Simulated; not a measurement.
# FeSi2, a composed functional: a self-consistent calculation at fixed positions

Program: an electronic-structure code (development build), plane waves with its own PAW datasets. The cell matches entry 9016134 of the Crystallography Open Database, at 1.044 times its volume per atom.

## Input

Lengths are in Å, energies in eV and positions fractional. Keys for the starting density, mixing and convergence are left out.

```yaml
crystal:
  lattice:
    - [2.72265309, 0.0, 0.0]
    - [0.0, 2.72265309, 0.0]
    - [0.0, 0.0, 5.20184987]
  atoms:
    - { symbol: Fe, position: [0.0, 0.0, 0.0], spin: 4.0 }
    - { symbol: Si, position: [0.5, 0.5, 0.27] }
    - { symbol: Si, position: [0.5, 0.5, 0.73] }
kpoints:
  mp_grid: { grid: [7, 7, 4], shift: [0, 0, 0] }
magnetization:
  spin_polarized: true
scf:
  occupations: { method: fermi_dirac, width: 0.0698 }
hamiltonian:
  pseudopotentials: { kind: paw }
  xc: { exchange: pbesol, correlation: pbesol, exx: { coeff: 0.192 } }
basis:
  ecutwfc: 420
```

## Result

- Free energy: -5705.6393 eV per cell, -1901.8798 eV per atom (its zero depends on the PAW datasets)
- Energy extrapolated to zero smearing: -5705.6374 eV per cell
- Valence electrons: 24
- k-points at the start of the run: 30
- Spin: collinear
- Total spin moment of the cell: about 0.1 μB

Electrons near each atom are the smooth valence density's integral over a sphere (radii in Å: Fe 1.40, Si 1.40). The spheres may overlap, only waves up to 11 Å⁻¹ are summed, and the values aren't ionic charges. The spin moments are the program's own, from other spheres that don't overlap.

| Atom | Electrons | Spin moment, μB |
|---|---|---|
| Fe 1 | 16.64 | 0.13 |
| Si 2 | 3.71 | 0.00 |
| Si 3 | 3.71 | 0.00 |

Long-wave Fourier components of the smooth valence density, as its integral over the cell times exp(-iG·r), in electrons:

| h k l | d, Å | Re | Im |
|---|---|---|---|
| 0 0 1 | 5.202 | 13.5 | 0.00 |
| 0 1 0 | 2.723 | 9.38 | 0.00 |
| 1 0 0 | 2.723 | 9.38 | 0.00 |
| 0 0 2 | 2.601 | 9.29 | 0.00 |
| 0 1 1 | 2.412 | 10.0 | 0.00 |
| 0 1 -1 | 2.412 | 10.0 | 0.00 |
| 1 0 1 | 2.412 | 10.1 | 0.00 |
| 1 0 -1 | 2.412 | 10.1 | 0.00 |
| 1 1 0 | 1.925 | 8.08 | 0.00 |
| 1 -1 0 | 1.925 | 8.08 | 0.00 |
| 0 1 2 | 1.881 | 7.58 | 0.00 |
| 0 1 -2 | 1.881 | 7.58 | 0.00 |
| 1 0 2 | 1.881 | 7.58 | 0.00 |
| 1 0 -2 | 1.881 | 7.58 | 0.00 |

This state isn't known to be the ground state.
